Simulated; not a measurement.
# Ba2Re2Ge2H2, PBE with spin-orbit coupling: a self-consistent calculation at fixed positions

Program: an electronic-structure code (development build), plane waves with its own PAW datasets. The cell is a known structure type with other elements put in, at an estimated volume. It was generated, and needn't be a real material.

## Input

Lengths are in Å, energies in eV and positions fractional. Keys for the starting density, mixing and convergence are left out.

```yaml
crystal:
  lattice:
    - [4.335136, 7.508672, 0.0]
    - [-2.167568, 3.754336, 0.0]
    - [0.0, 0.0, 5.204409]
  atoms:
    - { symbol: Ba, position: [0.0, 0.0, 0.0] }
    - { symbol: Ba, position: [0.5, 0.0, 0.0] }
    - { symbol: Re, position: [0.333335, 0.66666, 0.5395], spin: 2, spin_axis: [0.0, 0.0, 1.0] }
    - { symbol: Re, position: [0.833335, 0.66666, 0.5395], spin: 2, spin_axis: [0.0, 0.0, 1.0] }
    - { symbol: Ge, position: [0.166665, 0.33334, 0.4551] }
    - { symbol: Ge, position: [0.666665, 0.33334, 0.4551] }
    - { symbol: H, position: [0.333335, 0.66666, 0.8703] }
    - { symbol: H, position: [0.833335, 0.66666, 0.8703] }
kpoints:
  mp_grid: { grid: [3, 5, 4], shift: [0.0, 0.5, 0.5] }
magnetization:
  noncollinear: true
  spin_orbit: true
scf:
  occupations: { method: fermi_dirac }
hamiltonian:
  pseudopotentials: { kind: paw_fr }
  xc: pbe
basis:
  ecutwfc: 420
```

## Result

- Free energy: -42319.9406 eV per cell, -5289.9926 eV per atom (its zero depends on the PAW datasets)
- Energy extrapolated to zero smearing: -42319.8617 eV per cell
- Valence electrons: 80
- k-points at the start of the run: 60
- Spin: spinor wavefunctions, with every site's spin moment under 0.01 μB

Electrons near each atom are the smooth valence density's integral over a sphere (radii in Å: Ba 1.40, Re 1.40, Ge 1.40, H 0.66). The spheres may overlap, only waves up to 11 Å⁻¹ are summed, and the values aren't ionic charges.

| Atom | Electrons |
|---|---|
| Ba 1 | 7.40 |
| Ba 2 | 7.40 |
| Re 3 | 13.63 |
| Re 4 | 13.63 |
| Ge 5 | 13.13 |
| Ge 6 | 13.13 |
| H 7 | 0.72 |
| H 8 | 0.72 |

Long-wave Fourier components of the smooth valence density, as its integral over the cell times exp(-iG·r), in electrons:

| h k l | d, Å | Re | Im |
|---|---|---|---|
| 0 0 1 | 5.204 | -32.5 | 0.56 |
| 0 1 0 | 3.754 | -12.0 | 0.10 |
| 2 0 0 | 3.754 | -12.0 | 0.10 |
| 2 1 0 | 3.754 | -12.0 | -0.11 |
| 0 1 1 | 3.045 | 14.8 | 3.24 |
| 0 1 -1 | 3.045 | 33.2 | 3.11 |
| 2 0 1 | 3.045 | 14.8 | 3.24 |
| 2 0 -1 | 3.045 | 33.2 | 3.11 |
| 2 1 1 | 3.045 | 33.2 | -3.10 |
| 2 1 -1 | 3.045 | 14.8 | -3.23 |
| 0 0 2 | 2.602 | 31.8 | 4.30 |
| 2 -1 0 | 2.168 | 29.6 | 0.00 |
| 2 2 0 | 2.168 | 29.6 | 0.00 |
| 4 1 0 | 2.168 | 29.6 | 0.00 |

This state isn't known to be the ground state.
